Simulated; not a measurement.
# Sb2O6Ba6B2, PBE: a self-consistent calculation at fixed positions

Program: an electronic-structure code (development build), plane waves with its own PAW datasets. The cell is a slab in vacuum. It was generated, and needn't be a real material.

## Input

Lengths are in Å, energies in eV and positions fractional. Keys for the starting density, mixing and convergence are left out.

```yaml
crystal:
  lattice:
    - [5.440531, 0.0, 0.0]
    - [-2.720263, 14.19549, 0.0]
    - [0.0, 0.0, 15.021589]
  atoms:
    - { symbol: Sb, position: [0.745643, 0.062256, 0.155276] }
    - { symbol: Sb, position: [0.992328, 0.505074, 0.012939] }
    - { symbol: O, position: [0.373485, 0.287751, 0.096835] }
    - { symbol: O, position: [0.914353, 0.786398, 0.092468] }
    - { symbol: O, position: [0.181764, 0.333069, 0.226451] }
    - { symbol: O, position: [0.151371, 0.835293, 0.214571] }
    - { symbol: O, position: [0.61742, 0.331058, 0.229286] }
    - { symbol: O, position: [0.341231, 0.78753, 0.091826] }
    - { symbol: Ba, position: [0.296974, 0.111572, 0.022056] }
    - { symbol: Ba, position: [0.553599, 0.633046, 0.078082] }
    - { symbol: Ba, position: [0.980988, 0.48682, 0.241377] }
    - { symbol: Ba, position: [0.228319, 0.011868, 0.285411] }
    - { symbol: B, position: [0.146335, 0.798817, 0.141591] }
    - { symbol: B, position: [0.387803, 0.31847, 0.183446] }
    - { symbol: Ba, position: [0.864767, 0.279604, 0.085824] }
    - { symbol: Ba, position: [0.654516, 0.833588, 0.232281] }
kpoints:
  mp_grid: { grid: [4, 2, 1], shift: [0.5, 0.5, 0.0] }
magnetization:
  spin_polarized: false
scf:
  occupations: { method: fermi_dirac }
  lower_state_search: "off"
hamiltonian:
  pseudopotentials: { kind: paw }
  xc: pbe
basis:
  ecutwfc: 420
```

## Result

- Free energy: -52393.3340 eV per cell, -3274.5834 eV per atom (its zero depends on the PAW datasets)
- Energy extrapolated to zero smearing: -52393.1883 eV per cell
- Valence electrons: 132
- k-points at the start of the run: 4
- Spin: not polarised

Electrons near each atom are the smooth valence density's integral over a sphere (radii in Å: Sb 1.40, O 0.95, Ba 1.40, B 1.15). The spheres may overlap, only waves up to 11 Å⁻¹ are summed, and the values aren't ionic charges.

| Atom | Electrons |
|---|---|
| Sb 1 | 13.20 |
| Sb 2 | 13.09 |
| O 3 | 5.83 |
| O 4 | 5.73 |
| O 5 | 5.82 |
| O 6 | 6.01 |
| O 7 | 5.76 |
| O 8 | 5.83 |
| Ba 9 | 7.34 |
| Ba 10 | 7.35 |
| Ba 11 | 7.34 |
| Ba 12 | 7.34 |
| B 13 | 6.15 |
| B 14 | 5.40 |
| Ba 15 | 7.42 |
| Ba 16 | 7.40 |

Long-wave Fourier components of the smooth valence density, as its integral over the cell times exp(-iG·r), in electrons:

| h k l | d, Å | Re | Im |
|---|---|---|---|
| 0 0 1 | 15.022 | 69.3 | -84.6 |
| 0 1 0 | 14.195 | 0.62 | -6.04 |
| 0 1 1 | 10.317 | -11.0 | -12.4 |
| 0 1 -1 | 10.317 | -4.57 | 5.55 |
| 0 0 2 | 7.511 | -10.7 | -57.1 |
| 0 2 0 | 7.098 | -0.47 | 10.9 |
| 0 1 2 | 6.639 | -16.2 | -2.36 |
| 0 1 -2 | 6.639 | -13.7 | 4.38 |
| 0 2 1 | 6.417 | 13.1 | -1.24 |
| 0 2 -1 | 6.417 | -22.4 | -10.2 |
| 1 0 0 | 5.343 | 11.2 | -0.76 |
| 1 -1 0 | 5.343 | -13.7 | -3.26 |
| 0 2 2 | 5.159 | 3.56 | -6.57 |
| 0 2 -2 | 5.159 | -1.19 | -41.6 |

This state isn't known to be the ground state.
